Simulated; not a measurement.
# IrH2, PBE: a self-consistent calculation at fixed positions

Program: an electronic-structure code (development build), plane waves with its own PAW datasets. The system is an isolated atom, molecule or cluster in a periodic box.

## Input

Lengths are in Å, energies in eV and positions fractional. Keys for the starting density, mixing and convergence are left out.

```yaml
crystal:
  lattice:
    - [14.061639, 0.0, 0.0]
    - [0.0, 11.63556, 0.0]
    - [0.0, 0.0, 12.677668]
  atoms:
    - { symbol: Ir, position: [0.484663421, 0.504161087, 0.554428073], spin: 1 }
    - { symbol: H, position: [0.401717963, 0.514521596, 0.445571927] }
    - { symbol: H, position: [0.598282037, 0.485478404, 0.507733719] }
kpoints:
  mp_grid: { grid: [1, 1, 1], shift: [0.0, 0.0, 0.0] }
magnetization:
  spin_polarized: true
scf:
  occupations: { method: fermi_dirac }
hamiltonian:
  pseudopotentials: { kind: paw }
  xc: pbe
basis:
  ecutwfc: 420
```

## Result

- Free energy: -11961.4413 eV per cell, -3987.1471 eV per atom (its zero depends on the PAW datasets)
- Energy extrapolated to zero smearing: -11961.4241 eV per cell
- Valence electrons: 19
- k-points at the start of the run: 1
- Spin: collinear
- Total spin moment of the cell: about 1.0 μB

Electrons near each atom are the smooth valence density's integral over a sphere (radii in Å: Ir 1.40, H 0.66). The spheres may overlap, only waves up to 11 Å⁻¹ are summed, and the values aren't ionic charges. The spin moments are the program's own, from other spheres that don't overlap.

| Atom | Electrons | Spin moment, μB |
|---|---|---|
| Ir 1 | 15.60 | 0.38 |
| H 2 | 0.57 | -0.02 |
| H 3 | 0.61 | -0.02 |

Long-wave Fourier components of the smooth valence density, as its integral over the cell times exp(-iG·r), in electrons:

| h k l | d, Å | Re | Im |
|---|---|---|---|
| 1 0 0 | 14.062 | -18.1 | -1.57 |
| 0 0 1 | 12.678 | -17.4 | 5.11 |
| 0 1 0 | 11.636 | -18.2 | 0.42 |
| 1 0 1 | 9.416 | 16.8 | -3.62 |
| 1 0 -1 | 9.416 | 16.2 | 6.40 |
| 1 1 0 | 8.964 | 17.5 | 1.10 |
| 1 -1 0 | 8.964 | 17.2 | 1.91 |
| 0 1 1 | 8.572 | 16.6 | -5.29 |
| 0 1 -1 | 8.572 | 16.8 | 4.54 |
| 1 1 1 | 7.319 | -16.2 | 3.84 |
| 1 1 -1 | 7.319 | -15.8 | -5.79 |
| 1 -1 1 | 7.319 | -16.2 | 3.11 |
| 1 -1 -1 | 7.319 | -15.4 | -6.53 |
| 2 0 0 | 7.031 | 15.6 | 2.89 |

This state isn't known to be the ground state.
